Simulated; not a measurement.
# Ni10Nd2, r2SCAN +U: a self-consistent calculation at fixed positions

Program: an electronic-structure code (development build), plane waves with its own PAW datasets. The cell is a known structure type with other elements put in, at an estimated volume. It was generated, and needn't be a real material.

## Input

Lengths are in Å, energies in eV and positions fractional. Keys for the starting density, mixing and convergence are left out.

```yaml
crystal:
  lattice:
    - [2.4165518, 4.18558559, 0.0]
    - [-2.4165518, 4.18558559, 0.0]
    - [0.0, 0.0, 7.78026176]
  atoms:
    - { symbol: Ni, position: [0.5, 0.5, 0.25], spin: 2.0 }
    - { symbol: Ni, position: [0.5, 0.5, 0.75], spin: -2.0 }
    - { symbol: Ni, position: [0.5, 0.0, 0.25], spin: 2.0 }
    - { symbol: Ni, position: [0.5, 0.0, 0.75], spin: -2.0 }
    - { symbol: Ni, position: [0.0, 0.5, 0.25], spin: 2.0 }
    - { symbol: Ni, position: [0.0, 0.5, 0.75], spin: -2.0 }
    - { symbol: Nd, position: [0.0, 0.0, 0.0], spin: 3.0 }
    - { symbol: Nd, position: [0.0, 0.0, 0.5], spin: -3.0 }
    - { symbol: Ni, position: [0.3333, 0.3334, 0.0], spin: 2.0 }
    - { symbol: Ni, position: [0.3333, 0.3334, 0.5], spin: -2.0 }
    - { symbol: Ni, position: [0.6666, 0.6667, 0.0], spin: 2.0 }
    - { symbol: Ni, position: [0.6666, 0.6667, 0.5], spin: -2.0 }
kpoints:
  mp_grid: { grid: [4, 4, 3], shift: [0.0, 0.0, 0.0] }
magnetization:
  spin_polarized: true
scf:
  occupations: { method: fermi_dirac }
hamiltonian:
  pseudopotentials: { kind: paw }
  xc: r2scan
  hubbard:
    projectors: all-electron-ortho-atomic
    sites:
      - { species: Nd, l: f, u_eff: 2.92 }
      - { species: Ni, l: d, u_eff: 1.89 }
basis:
  ecutwfc: 500
```

## Result

- Free energy: -73136.7761 eV per cell, -6094.7313 eV per atom (its zero depends on the PAW datasets)
- Energy extrapolated to zero smearing: -73136.6829 eV per cell
- Valence electrons: 208
- k-points at the start of the run: 26 (the crystal's symmetry wasn't imposed)
- Spin: collinear

Electrons near each atom are the smooth valence density's integral over a sphere (radii in Å: Ni 1.38, Nd 1.40). The spheres may overlap, only waves up to 11 Å⁻¹ are summed, and the values aren't ionic charges. The spin moments are the program's own, from other spheres that don't overlap.

| Atom | Electrons | Spin moment, μB |
|---|---|---|
| Ni 1 | 18.05 | 0.62 |
| Ni 2 | 18.05 | -0.62 |
| Ni 3 | 18.05 | 0.62 |
| Ni 4 | 18.05 | -0.62 |
| Ni 5 | 18.05 | 0.62 |
| Ni 6 | 18.05 | -0.62 |
| Nd 7 | 11.60 | 2.99 |
| Nd 8 | 11.60 | -2.99 |
| Ni 9 | 18.11 | -0.05 |
| Ni 10 | 18.11 | 0.05 |
| Ni 11 | 18.11 | -0.04 |
| Ni 12 | 18.11 | 0.04 |

Long-wave Fourier components of the smooth valence density, as its integral over the cell times exp(-iG·r), in electrons:

| h k l | d, Å | Re | Im |
|---|---|---|---|
| 0 1 0 | 4.186 | -43.8 | 0.01 |
| 1 0 0 | 4.186 | -43.8 | -0.01 |
| 1 1 0 | 4.186 | -43.8 | 0.00 |
| 0 0 2 | 3.890 | -12.9 | 0.00 |
| 0 1 2 | 2.849 | 12.1 | 0.01 |
| 0 1 -2 | 2.849 | 12.1 | 0.01 |
| 1 0 2 | 2.849 | 12.1 | -0.01 |
| 1 0 -2 | 2.849 | 12.1 | -0.01 |
| 1 1 2 | 2.849 | 12.1 | 0.00 |
| 1 1 -2 | 2.849 | 12.1 | 0.00 |
| 1 -1 0 | 2.417 | 33.4 | 0.03 |
| 1 2 0 | 2.417 | 33.4 | -0.02 |
| 2 1 0 | 2.417 | 33.4 | 0.02 |
| 0 2 0 | 2.093 | 50.2 | 0.01 |

This state isn't known to be the ground state. An open f shell has many self-consistent states, and a run often ends in a higher one.
